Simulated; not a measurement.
# Ni4Sn2V, r2SCAN: a self-consistent calculation at fixed positions

Program: an electronic-structure code (development build), plane waves with its own PAW datasets. The cell is a crystal's, with a point defect. It was generated, and needn't be a real material.

## Input

Lengths are in Å, energies in eV and positions fractional. Keys for the starting density, mixing and convergence are left out.

```yaml
crystal:
  lattice:
    - [-6.054931, 3.013745, 3.016087]
    - [3.026352, -0.014753, 3.028615]
    - [3.016123, 2.995583, -0.004524]
  atoms:
    - { symbol: Ni, position: [0.130882, 0.367208, 0.380148] }
    - { symbol: Ni, position: [0.632955, 0.899887, 0.863871] }
    - { symbol: Ni, position: [0.371834, 0.114838, 0.143093] }
    - { symbol: Ni, position: [0.865048, 0.590154, 0.623713] }
    - { symbol: Sn, position: [0.0047, 0.966833, 0.989509] }
    - { symbol: Sn, position: [0.495072, 0.486022, 0.525729] }
    - { symbol: V, position: [0.254849, 0.757468, 0.705255] }
kpoints:
  mp_grid: { grid: [3, 5, 5], shift: [0.0, 0.0, 0.5] }
magnetization:
  spin_polarized: false
scf:
  occupations: { method: fermi_dirac }
  lower_state_search: "off"
hamiltonian:
  pseudopotentials: { kind: paw }
  xc: r2scan
basis:
  ecutwfc: 500
```

## Result

- Free energy: -38375.0655 eV per cell, -5482.1522 eV per atom (its zero depends on the PAW datasets)
- Energy extrapolated to zero smearing: -38374.9437 eV per cell
- Valence electrons: 113
- k-points at the start of the run: 38
- Spin: not polarised

Electrons near each atom are the smooth valence density's integral over a sphere (radii in Å: Ni 1.38, Sn 1.40, V 1.40). The spheres may overlap, only waves up to 11 Å⁻¹ are summed, and the values aren't ionic charges.

| Atom | Electrons |
|---|---|
| Ni 1 | 17.83 |
| Ni 2 | 17.56 |
| Ni 3 | 17.84 |
| Ni 4 | 17.53 |
| Sn 5 | 12.56 |
| Sn 6 | 12.60 |
| V 7 | 12.21 |

Long-wave Fourier components of the smooth valence density, as its integral over the cell times exp(-iG·r), in electrons:

| h k l | d, Å | Re | Im |
|---|---|---|---|
| 1 0 0 | 6.970 | -0.73 | -11.9 |
| 0 1 0 | 3.655 | 0.94 | 6.41 |
| 1 -1 -1 | 3.640 | 3.73 | 8.47 |
| 0 0 1 | 3.626 | -4.98 | 11.0 |
| 1 -1 0 | 3.498 | 5.67 | -2.79 |
| 2 0 0 | 3.485 | 4.19 | 0.58 |
| 1 0 -1 | 3.482 | 13.9 | 3.77 |
| 0 1 1 | 3.475 | 12.6 | 0.00 |
| 1 1 0 | 3.027 | -29.3 | -0.52 |
| 2 -1 -1 | 3.024 | -30.7 | -2.47 |
| 1 0 1 | 3.004 | -30.2 | 2.33 |
| 2 -1 0 | 2.776 | 0.76 | 3.55 |
| 2 0 -1 | 2.773 | 1.42 | 5.52 |
| 1 1 1 | 2.760 | -0.23 | 14.1 |

This state isn't known to be the ground state.
